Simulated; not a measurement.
# Sb2Te3Sn, r2SCAN: a self-consistent calculation at fixed positions

Program: an electronic-structure code (development build), plane waves with its own PAW datasets. The cell is a crystal's, with a point defect. It was generated, and needn't be a real material.

## Input

Lengths are in Å, energies in eV and positions fractional. Keys for the starting density, mixing and convergence are left out.

```yaml
crystal:
  lattice:
    - [4.286247, 0.030375, 0.008471]
    - [-2.116818, 3.625003, 0.048558]
    - [-2.107037, 1.394812, 13.905196]
  atoms:
    - { symbol: Sb, position: [0.479465, 0.611046, 0.306917] }
    - { symbol: Sb, position: [0.551083, 0.445567, 0.710204] }
    - { symbol: Te, position: [0.159586, 0.867363, 0.440221] }
    - { symbol: Te, position: [0.85766, 0.175239, 0.562409] }
    - { symbol: Sn, position: [0.070253, 0.091779, 0.994638] }
    - { symbol: Te, position: [0.66459, 0.224081, 0.141128] }
kpoints:
  mp_grid: { grid: [5, 5, 2], shift: [0.5, 0.5, 0.5] }
magnetization:
  spin_polarized: false
scf:
  occupations: { method: fermi_dirac }
  lower_state_search: "off"
hamiltonian:
  pseudopotentials: { kind: paw }
  xc: r2scan
basis:
  ecutwfc: 500
```

## Result

- Free energy: -40019.5294 eV per cell, -6669.9216 eV per atom (its zero depends on the PAW datasets)
- Energy extrapolated to zero smearing: -40019.4647 eV per cell
- Valence electrons: 92
- k-points at the start of the run: 25
- Spin: not polarised

Electrons near each atom are the smooth valence density's integral over a sphere (radii in Å: Sb 1.40, Te 1.40, Sn 1.40). The spheres may overlap, only waves up to 11 Å⁻¹ are summed, and the values aren't ionic charges.

| Atom | Electrons |
|---|---|
| Sb 1 | 12.93 |
| Sb 2 | 12.83 |
| Te 3 | 14.09 |
| Te 4 | 14.04 |
| Sn 5 | 11.99 |
| Te 6 | 14.04 |

Long-wave Fourier components of the smooth valence density, as its integral over the cell times exp(-iG·r), in electrons:

| h k l | d, Å | Re | Im |
|---|---|---|---|
| 0 0 1 | 13.887 | -14.1 | -10.9 |
| 0 0 2 | 6.944 | 8.12 | -11.1 |
| 0 0 3 | 4.629 | 7.62 | -7.39 |
| 1 0 0 | 3.707 | -4.24 | 6.64 |
| 1 -1 -1 | 3.660 | 2.95 | -10.5 |
| 1 0 -1 | 3.647 | 2.72 | -2.86 |
| 0 1 0 | 3.616 | 4.43 | -14.3 |
| 1 -1 0 | 3.608 | 6.69 | -2.07 |
| 0 1 1 | 3.602 | 10.5 | -15.6 |
| 1 0 1 | 3.520 | -4.29 | 7.29 |
| 1 -1 -2 | 3.474 | -8.14 | -10.8 |
| 0 0 4 | 3.472 | 6.62 | 3.86 |
| 0 1 -1 | 3.405 | -4.94 | -7.65 |
| 1 0 -2 | 3.372 | 10.1 | -11.0 |

This state isn't known to be the ground state.
